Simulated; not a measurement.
# Lu2H4Mg, RPBE with spin-orbit coupling: a self-consistent calculation at fixed positions

Program: an electronic-structure code (development build), plane waves with its own PAW datasets. The cell is a known structure type with other elements put in, then strained and with its atoms displaced. It was generated, and needn't be a real material.

## Input

Lengths are in Å, energies in eV and positions fractional. Keys for the starting density, mixing and convergence are left out.

```yaml
crystal:
  lattice:
    - [0.048866, 3.726521, 0.040381]
    - [3.636479, 0.048866, -0.017142]
    - [1.871934, 1.818765, -6.445708]
  atoms:
    - { symbol: Lu, position: [0.360701, 0.351827, 0.28685] }
    - { symbol: Lu, position: [0.646571, 0.642917, 0.711964] }
    - { symbol: H, position: [0.48769, 0.010927, 0.000227] }
    - { symbol: H, position: [0.993579, 0.497868, 0.994903] }
    - { symbol: Mg, position: [0.00262, 0.001079, 0.999331] }
    - { symbol: H, position: [0.140553, 0.125646, 0.726169] }
    - { symbol: H, position: [0.856478, 0.858629, 0.268395] }
kpoints:
  mp_grid: { grid: [5, 5, 3], shift: [0.0, 0.5, 0.5] }
magnetization:
  noncollinear: true
  spin_orbit: true
scf:
  occupations: { method: fermi_dirac, width: 0.1148 }
hamiltonian:
  pseudopotentials: { kind: paw_fr }
  xc: rpbe
basis:
  ecutwfc: 420
```

## Result

- Free energy: -31513.9683 eV per cell, -4501.9955 eV per atom (its zero depends on the PAW datasets)
- Energy extrapolated to zero smearing: -31513.9174 eV per cell
- Valence electrons: 64
- k-points at the start of the run: 38
- Spin: spinor wavefunctions, with every site's spin moment under 0.01 μB

Electrons near each atom are the smooth valence density's integral over a sphere (radii in Å: Lu 1.40, H 0.66, Mg 1.40). The spheres may overlap, only waves up to 11 Å⁻¹ are summed, and the values aren't ionic charges.

| Atom | Electrons |
|---|---|
| Lu 1 | 22.77 |
| Lu 2 | 22.77 |
| H 3 | 0.68 |
| H 4 | 0.69 |
| Mg 5 | 9.62 |
| H 6 | 0.65 |
| H 7 | 0.65 |

Long-wave Fourier components of the smooth valence density, as its integral over the cell times exp(-iG·r), in electrons:

| h k l | d, Å | Re | Im |
|---|---|---|---|
| 0 0 1 | 6.456 | 0.01 | 0.02 |
| 1 0 0 | 3.600 | -14.8 | 0.39 |
| 1 0 1 | 3.558 | -14.3 | 0.38 |
| 0 1 1 | 3.508 | -14.8 | -0.52 |
| 0 1 0 | 3.490 | -14.0 | -0.44 |
| 0 0 2 | 3.228 | -24.3 | -0.18 |
| 1 0 -1 | 2.847 | 35.8 | -0.99 |
| 0 1 2 | 2.791 | 35.3 | 0.52 |
| 1 0 2 | 2.787 | 35.6 | -0.55 |
| 0 1 -1 | 2.764 | 35.5 | 0.24 |
| 1 1 1 | 2.637 | 38.2 | -0.18 |
| 1 -1 0 | 2.568 | 37.5 | -1.45 |
| 1 1 0 | 2.448 | -1.96 | -0.15 |
| 1 1 2 | 2.434 | -1.49 | -0.19 |

This state isn't known to be the ground state.
